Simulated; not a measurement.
# Br6Au2In2, PBE: a self-consistent calculation at fixed positions

Program: an electronic-structure code (development build), plane waves with its own PAW datasets. The cell is a known structure type with other elements put in, at an estimated volume. It was generated, and needn't be a real material.

## Input

Lengths are in Å, energies in eV and positions fractional. Keys for the starting density, mixing and convergence are left out.

```yaml
crystal:
  lattice:
    - [0.0, 6.885514, 0.0]
    - [3.011145, -3.442757, 5.226155]
    - [5.08834, 3.442757, -5.226155]
  atoms:
    - { symbol: Br, position: [0.2923, 0.2137, 0.6291] }
    - { symbol: Br, position: [0.7077, 0.7863, 0.3709] }
    - { symbol: Au, position: [0.0, 0.0, 0.0] }
    - { symbol: In, position: [0.7662, 0.278, 0.7456] }
    - { symbol: In, position: [0.2338, 0.722, 0.2544] }
    - { symbol: Au, position: [0.5, 0.5, 0.5] }
    - { symbol: Br, position: [0.2797, 0.2502, 0.1638] }
    - { symbol: Br, position: [0.1933, 0.7498, 0.8362] }
    - { symbol: Br, position: [0.7203, 0.7498, 0.8362] }
    - { symbol: Br, position: [0.8067, 0.2502, 0.1638] }
kpoints:
  mp_grid: { grid: [3, 3, 3], shift: [0.0, 0.5, 0.0] }
magnetization:
  spin_polarized: false
scf:
  occupations: { method: methfessel_paxton, width: 0.0276 }
  lower_state_search: "off"
hamiltonian:
  pseudopotentials: { kind: paw }
  xc: pbe
basis:
  ecutwfc: 420
```

## Result

- Free energy: -54195.0718 eV per cell, -5419.5072 eV per atom (its zero depends on the PAW datasets)
- Energy extrapolated to zero smearing: -54195.0718 eV per cell
- Valence electrons: 106
- k-points at the start of the run: 10
- Spin: not polarised

Electrons near each atom are the smooth valence density's integral over a sphere (radii in Å: Br 1.40, Au 1.40, In 1.40). The spheres may overlap, only waves up to 11 Å⁻¹ are summed, and the values aren't ionic charges.

| Atom | Electrons |
|---|---|
| Br 1 | 6.40 |
| Br 2 | 6.40 |
| Au 3 | 18.30 |
| In 4 | 11.21 |
| In 5 | 11.21 |
| Au 6 | 18.30 |
| Br 7 | 6.21 |
| Br 8 | 6.21 |
| Br 9 | 6.21 |
| Br 10 | 6.21 |

Long-wave Fourier components of the smooth valence density, as its integral over the cell times exp(-iG·r), in electrons:

| h k l | d, Å | Re | Im |
|---|---|---|---|
| 0 0 1 | 7.018 | 3.34 | 0.00 |
| 0 1 0 | 5.803 | -1.34 | 0.00 |
| 1 0 0 | 5.750 | 0.96 | 0.00 |
| 1 -1 1 | 5.750 | 0.96 | 0.00 |
| 0 1 -1 | 5.226 | 20.1 | 0.00 |
| 1 0 1 | 5.203 | 20.7 | 0.00 |
| 1 -1 0 | 5.203 | 20.7 | 0.00 |
| 0 1 1 | 3.972 | 36.6 | 0.00 |
| 1 0 -1 | 3.948 | 43.0 | 0.00 |
| 1 -1 2 | 3.948 | 43.0 | 0.00 |
| 0 0 2 | 3.509 | 2.16 | 0.00 |
| 1 1 0 | 3.472 | 34.6 | 0.00 |
| 1 -2 1 | 3.472 | 34.6 | 0.00 |
| 0 1 -2 | 3.447 | 23.1 | 0.00 |

This state isn't known to be the ground state.
